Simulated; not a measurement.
# Ti2N2Br2, r2SCANh: a self-consistent calculation at fixed positions

Program: an electronic-structure code (development build), plane waves with its own PAW datasets. The cell is strained, with displaced atoms. It was generated, and needn't be a real material.

## Input

Lengths are in Å, energies in eV and positions fractional. Keys for the starting density, mixing and convergence are left out.

```yaml
crystal:
  lattice:
    - [3.83943, 0.003051, 0.000542]
    - [0.002602, 3.27033, 0.002707]
    - [0.00115, 0.006736, 8.153935]
  atoms:
    - { symbol: Ti, position: [0.978513, 0.512222, 0.078385], spin: 1.0 }
    - { symbol: Ti, position: [0.513567, 0.983096, 0.916966], spin: 1.0 }
    - { symbol: "N", position: [0.98549, 0.989686, 0.936762] }
    - { symbol: "N", position: [0.496375, 0.489353, 0.029401] }
    - { symbol: Br, position: [0.985776, 0.997177, 0.316941] }
    - { symbol: Br, position: [0.526179, 0.527204, 0.663122] }
kpoints:
  mp_grid: { grid: [3, 3, 1], shift: [0, 0, 0] }
magnetization:
  spin_polarized: true
scf:
  occupations: { method: gaussian, width: 0.0163 }
hamiltonian:
  pseudopotentials: { kind: paw }
  xc: r2scanh
basis:
  ecutwfc: 500
```

## Result

The hybrid ran on the mesh above. Its free energy and density were then corrected to a 5×6×3 mesh, by adding the change that an r2SCAN run showed between the two meshes.

- Free energy: -11371.1687 eV per cell, -1895.1948 eV per atom (its zero depends on the PAW datasets)
- Valence electrons: 48
- k-points at the start of the run: 5
- Spin: collinear, with every site's spin moment under 0.01 μB

Electrons near each atom are the smooth valence density's integral over a sphere (radii in Å: Ti 1.40, N 1.02, Br 1.40). The spheres may overlap, only waves up to 11 Å⁻¹ are summed, and the values aren't ionic charges.

| Atom | Electrons |
|---|---|
| Ti 1 | 11.79 |
| Ti 2 | 12.24 |
| N 3 | 5.16 |
| N 4 | 5.25 |
| Br 5 | 6.17 |
| Br 6 | 6.15 |

Long-wave Fourier components of the smooth valence density, as the integral over the cell of the density times exp(-iG·r), in electrons:

| h k l | d, Å | Re | Im |
|---|---|---|---|
| 0 0 1 | 8.154 | 22.4 | 0.95 |
| 0 0 2 | 4.077 | 11.1 | 1.06 |
| 1 0 0 | 3.839 | -0.06 | 3.21 |
| 1 0 1 | 3.474 | -0.01 | -10.4 |
| 1 0 -1 | 3.473 | 0.40 | 13.2 |
| 0 1 0 | 3.270 | 0.02 | 2.06 |
| 0 1 1 | 3.037 | -0.66 | 4.65 |
| 0 1 -1 | 3.034 | 0.63 | -2.91 |
| 1 0 2 | 2.796 | -0.81 | -3.40 |
| 1 0 -2 | 2.795 | -1.20 | 4.65 |
| 0 0 3 | 2.718 | 9.30 | 2.24 |
| 0 1 2 | 2.553 | -1.57 | 17.4 |
| 0 1 -2 | 2.549 | -1.31 | -16.6 |
| 1 1 0 | 2.492 | -2.73 | -0.17 |

This state isn't known to be the ground state. A hybrid can settle in a wrong state on a partly filled d or f shell, so these values are doubtful.
